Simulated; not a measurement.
# PdZn3NAl4Tl2, r2SCAN: a self-consistent calculation at fixed positions

Program: an electronic-structure code (development build), plane waves with its own PAW datasets. The cell is a stack of two films. It was generated, and needn't be a real material.

## Input

Lengths are in Å, energies in eV and positions fractional. Keys for the starting density, mixing and convergence are left out.

```yaml
crystal:
  lattice:
    - [5.75295, -0.000433, 0.002938]
    - [0.000329, -4.368765, 0.00888]
    - [0.004008, -0.015959, 7.855979]
  atoms:
    - { symbol: Pd, position: [0.604435, 0.674599, 0.096343] }
    - { symbol: Zn, position: [0.344047, 0.145409, 0.229599] }
    - { symbol: Zn, position: [0.837312, 0.15376, 0.223562] }
    - { symbol: Zn, position: [0.067697, 0.660008, 0.091547] }
    - { symbol: "N", position: [0.109652, 0.113131, 0.07656] }
    - { symbol: Al, position: [0.374578, 0.258705, 0.479547] }
    - { symbol: Al, position: [0.888819, 0.204937, 0.510663] }
    - { symbol: Tl, position: [0.595921, 0.718787, 0.673635] }
    - { symbol: Tl, position: [0.103464, 0.230008, 0.878476] }
    - { symbol: Al, position: [0.081153, 0.735795, 0.683029] }
    - { symbol: Al, position: [0.590629, 0.235046, 0.878464] }
kpoints:
  mp_grid: { grid: [3, 4, 3], shift: [0.5, 0.0, 0.5] }
magnetization:
  spin_polarized: true
scf:
  occupations: { method: fermi_dirac }
hamiltonian:
  pseudopotentials: { kind: paw }
  xc: r2scan
basis:
  ecutwfc: 500
```

## Result

- Free energy: -42415.9259 eV per cell, -3855.9933 eV per atom (its zero depends on the PAW datasets)
- Energy extrapolated to zero smearing: -42415.8653 eV per cell
- Valence electrons: 97
- k-points at the start of the run: 19
- Spin: collinear, with every site's spin moment under 0.01 μB

Electrons near each atom are the smooth valence density's integral over a sphere (radii in Å: Pd 1.40, Zn 1.40, N 1.02, Al 1.40, Tl 1.40). The spheres may overlap, only waves up to 11 Å⁻¹ are summed, and the values aren't ionic charges.

| Atom | Electrons |
|---|---|
| Pd 1 | 17.26 |
| Zn 2 | 11.94 |
| Zn 3 | 11.59 |
| Zn 4 | 11.41 |
| N 5 | 5.54 |
| Al 6 | 2.22 |
| Al 7 | 2.04 |
| Tl 8 | 11.52 |
| Tl 9 | 12.49 |
| Al 10 | 2.08 |
| Al 11 | 2.03 |

Long-wave Fourier components of the smooth valence density, as its integral over the cell times exp(-iG·r), in electrons:

| h k l | d, Å | Re | Im |
|---|---|---|---|
| 0 0 1 | 7.856 | 29.8 | -18.1 |
| 1 0 0 | 5.753 | 0.08 | 2.30 |
| 1 0 1 | 4.644 | 9.75 | -4.44 |
| 1 0 -1 | 4.639 | 7.80 | -3.23 |
| 0 1 0 | 4.369 | 2.57 | -0.11 |
| 0 0 2 | 3.928 | -10.5 | -28.4 |
| 0 1 1 | 3.825 | -10.8 | -3.86 |
| 0 1 -1 | 3.812 | 3.27 | 9.95 |
| 1 1 0 | 3.479 | -9.35 | -20.2 |
| 1 -1 0 | 3.479 | 17.8 | 10.4 |
| 1 0 2 | 3.245 | 15.4 | 6.55 |
| 1 0 -2 | 3.242 | -4.82 | -11.7 |
| 1 1 1 | 3.186 | 2.45 | -10.1 |
| 1 -1 -1 | 3.184 | 14.4 | -2.62 |

This state isn't known to be the ground state.
